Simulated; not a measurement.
# Ag6S8P2, a composed functional: a self-consistent calculation at fixed positions

Program: an electronic-structure code (development build), plane waves with its own PAW datasets. The cell is strained, with displaced atoms. It was generated, and needn't be a real material.

## Input

Lengths are in Å, energies in eV and positions fractional. Keys for the starting density, mixing and convergence are left out.

```yaml
crystal:
  lattice:
    - [7.653066, -0.048339, -0.011771]
    - [-0.043352, 7.118221, -0.13672]
    - [-0.010015, -0.129703, 6.692796]
  atoms:
    - { symbol: Ag, position: [0.970709, 0.671751, 0.119869] }
    - { symbol: Ag, position: [0.499109, 0.354745, 0.623008] }
    - { symbol: S, position: [0.004745, 0.289892, 0.263836] }
    - { symbol: S, position: [0.529468, 0.708554, 0.756691] }
    - { symbol: S, position: [0.009759, 0.586174, 0.719766] }
    - { symbol: S, position: [0.527788, 0.445581, 0.23014] }
    - { symbol: S, position: [0.734575, 0.856056, 0.182041] }
    - { symbol: S, position: [0.748397, 0.156153, 0.674375] }
    - { symbol: S, position: [0.284148, 0.856986, 0.19617] }
    - { symbol: S, position: [0.228803, 0.150633, 0.680503] }
    - { symbol: Ag, position: [0.7445, 0.21911, 0.049178] }
    - { symbol: Ag, position: [0.774338, 0.798267, 0.575151] }
    - { symbol: Ag, position: [0.264581, 0.18604, 0.082722] }
    - { symbol: Ag, position: [0.210868, 0.805319, 0.56912] }
    - { symbol: P, position: [0.99691, 0.282155, 0.577845] }
    - { symbol: P, position: [0.509518, 0.676554, 0.098982] }
kpoints:
  mp_grid: { grid: [3, 3, 3], shift: [0.0, 0.5, 0.0] }
magnetization:
  spin_polarized: false
scf:
  occupations: { method: fermi_dirac }
  lower_state_search: "off"
hamiltonian:
  pseudopotentials: { kind: paw }
  xc:
    exchange: { pbe: { weight: 1.0, kappa: 1.15, mu: 0.1872 } }
    correlation: pbe
basis:
  ecutwfc: 420
```

## Result

- Free energy: -54094.1917 eV per cell, -3380.8870 eV per atom (its zero depends on the PAW datasets)
- Energy extrapolated to zero smearing: -54094.1854 eV per cell
- Valence electrons: 172
- k-points at the start of the run: 14
- Spin: not polarised

Electrons near each atom are the smooth valence density's integral over a sphere (radii in Å: Ag 1.40, S 1.32, P 1.39). The spheres may overlap, only waves up to 11 Å⁻¹ are summed, and the values aren't ionic charges.

| Atom | Electrons |
|---|---|
| Ag 1 | 18.02 |
| Ag 2 | 18.01 |
| S 3 | 5.45 |
| S 4 | 5.32 |
| S 5 | 5.28 |
| S 6 | 5.59 |
| S 7 | 5.43 |
| S 8 | 5.38 |
| S 9 | 5.30 |
| S 10 | 5.37 |
| Ag 11 | 18.00 |
| Ag 12 | 18.07 |
| Ag 13 | 17.99 |
| Ag 14 | 18.02 |
| P 15 | 4.87 |
| P 16 | 5.13 |

Long-wave Fourier components of the smooth valence density, as the integral over the cell of the density times exp(-iG·r), in electrons:

| h k l | d, Å | Re | Im |
|---|---|---|---|
| 1 0 0 | 7.653 | 3.66 | 5.41 |
| 0 1 0 | 7.114 | 0.19 | 1.83 |
| 0 0 1 | 6.689 | -0.88 | 0.79 |
| 1 -1 0 | 5.243 | 7.22 | -28.4 |
| 1 1 0 | 5.178 | 1.62 | 16.3 |
| 1 0 -1 | 5.045 | 8.86 | 17.6 |
| 1 0 1 | 5.028 | 5.80 | -9.15 |
| 0 1 -1 | 4.970 | 3.26 | -23.9 |
| 0 1 1 | 4.782 | -2.95 | -25.8 |
| 1 -1 1 | 4.180 | -12.7 | 4.33 |
| 1 1 -1 | 4.156 | -5.77 | -15.5 |
| 1 -1 -1 | 4.075 | -10.6 | -5.20 |
| 1 1 1 | 4.036 | -17.5 | 5.16 |
| 2 0 0 | 3.826 | -22.8 | 0.96 |

This state isn't known to be the ground state.
